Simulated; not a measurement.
# CeRbTe2, PBE: a self-consistent calculation at fixed positions

Program: an electronic-structure code (development build), plane waves with its own PAW datasets. The cell is strained, with displaced atoms. It was generated, and needn't be a real material.

## Input

Lengths are in Å, energies in eV and positions fractional. Keys for the starting density, mixing and convergence are left out.

```yaml
crystal:
  lattice:
    - [4.746136, -5.0e-05, -0.000511]
    - [-2.373111, 4.109518, -0.000299]
    - [-2.37401, 1.368693, 8.613207]
  atoms:
    - { symbol: Ce, position: [0.080939, 0.007102, 0.010698] }
    - { symbol: Rb, position: [0.559323, 0.556328, 0.525208] }
    - { symbol: Te, position: [0.206901, 0.683308, 0.776069] }
    - { symbol: Te, position: [0.791908, 0.305159, 0.230996] }
kpoints:
  mp_grid: { grid: [5, 5, 2], shift: [0.5, 0.5, 0.0] }
magnetization:
  spin_polarized: false
scf:
  occupations: { method: fermi_dirac }
  lower_state_search: "off"
hamiltonian:
  pseudopotentials: { kind: paw }
  xc: pbe
basis:
  ecutwfc: 420
```

## Result

- Free energy: -23807.7405 eV per cell, -5951.9351 eV per atom (its zero depends on the PAW datasets)
- Energy extrapolated to zero smearing: -23807.5671 eV per cell
- Valence electrons: 53
- k-points at the start of the run: 26
- Spin: not polarised

Electrons near each atom are the smooth valence density's integral over a sphere (radii in Å: Ce 1.40, Rb 1.40, Te 1.40). The spheres may overlap, only waves up to 11 Å⁻¹ are summed, and the values aren't ionic charges.

| Atom | Electrons |
|---|---|
| Ce 1 | 9.19 |
| Rb 2 | 7.48 |
| Te 3 | 14.19 |
| Te 4 | 14.16 |

Long-wave Fourier components of the smooth valence density, as its integral over the cell times exp(-iG·r), in electrons:

| h k l | d, Å | Re | Im |
|---|---|---|---|
| 0 0 1 | 8.613 | 6.73 | 0.47 |
| 0 0 2 | 4.307 | -10.7 | -1.75 |
| 1 -1 -1 | 4.059 | -0.02 | -3.39 |
| 1 0 0 | 4.059 | 6.82 | -1.22 |
| 0 1 0 | 4.059 | -7.43 | 1.36 |
| 1 0 -1 | 3.917 | -9.89 | -4.53 |
| 1 -1 0 | 3.917 | -11.6 | -2.29 |
| 0 1 1 | 3.916 | -11.2 | -3.74 |
| 1 -1 -2 | 3.468 | 31.0 | -0.14 |
| 0 1 -1 | 3.468 | 28.7 | 0.24 |
| 1 0 1 | 3.467 | 30.1 | -5.92 |
| 1 0 -2 | 3.217 | -10.2 | -2.15 |
| 1 -1 1 | 3.217 | -5.19 | -1.56 |
| 0 1 2 | 3.216 | 3.40 | 1.89 |

This state isn't known to be the ground state.
